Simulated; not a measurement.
# Fe2As4, PBE: a self-consistent calculation at fixed positions

Program: an electronic-structure code (development build), plane waves with its own PAW datasets. The cell is a known structure type with other elements put in, then strained and with its atoms displaced. It was generated, and needn't be a real material.

## Input

Lengths are in Å, energies in eV and positions fractional. Keys for the starting density, mixing and convergence are left out.

```yaml
crystal:
  lattice:
    - [5.429281, -0.001687, 0.025596]
    - [-0.001891, 5.991519, -0.134578]
    - [0.014031, -0.065817, 2.995565]
  atoms:
    - { symbol: Fe, position: [0.024011, 0.990227, 0.135762] }
    - { symbol: Fe, position: [0.504312, 0.493234, 0.548267] }
    - { symbol: As, position: [0.14556, 0.358479, 0.961004] }
    - { symbol: As, position: [0.845465, 0.620024, 0.967942] }
    - { symbol: As, position: [0.703333, 0.193016, 0.471435] }
    - { symbol: As, position: [0.268682, 0.850638, 0.515007] }
kpoints:
  mp_grid: { grid: [4, 3, 6], shift: [0.5, 0.0, 0.5] }
magnetization:
  spin_polarized: false
scf:
  occupations: { method: gaussian, width: 0.0265 }
  lower_state_search: "off"
hamiltonian:
  pseudopotentials: { kind: paw }
  xc: pbe
basis:
  ecutwfc: 420
```

## Result

- Free energy: -28383.9958 eV per cell, -4730.6660 eV per atom (its zero depends on the PAW datasets)
- Energy extrapolated to zero smearing: -28383.9943 eV per cell
- Valence electrons: 92
- k-points at the start of the run: 36
- Spin: not polarised

Electrons near each atom are the smooth valence density's integral over a sphere (radii in Å: Fe 1.40, As 1.40). The spheres may overlap, only waves up to 11 Å⁻¹ are summed, and the values aren't ionic charges.

| Atom | Electrons |
|---|---|
| Fe 1 | 16.57 |
| Fe 2 | 16.13 |
| As 3 | 14.26 |
| As 4 | 14.29 |
| As 5 | 14.27 |
| As 6 | 14.55 |

Long-wave Fourier components of the smooth valence density, as its integral over the cell times exp(-iG·r), in electrons:

| h k l | d, Å | Re | Im |
|---|---|---|---|
| 0 1 0 | 5.987 | -5.52 | -2.66 |
| 1 0 0 | 5.429 | 9.78 | -1.82 |
| 1 -1 0 | 4.022 | 8.63 | -8.94 |
| 1 1 0 | 4.021 | 21.0 | -4.10 |
| 0 2 0 | 2.994 | 10.8 | 5.27 |
| 0 0 1 | 2.993 | -3.70 | -1.69 |
| 0 1 -1 | 2.726 | -2.62 | 15.6 |
| 2 0 0 | 2.715 | -1.63 | -7.24 |
| 1 0 1 | 2.632 | 32.5 | -8.94 |
| 0 1 1 | 2.631 | -4.73 | -12.8 |
| 1 -2 0 | 2.622 | -27.6 | -4.55 |
| 1 2 0 | 2.621 | 30.4 | -1.80 |
| 1 0 -1 | 2.611 | 29.6 | 7.74 |
| 2 -1 0 | 2.473 | 13.7 | -3.23 |

This state isn't known to be the ground state.
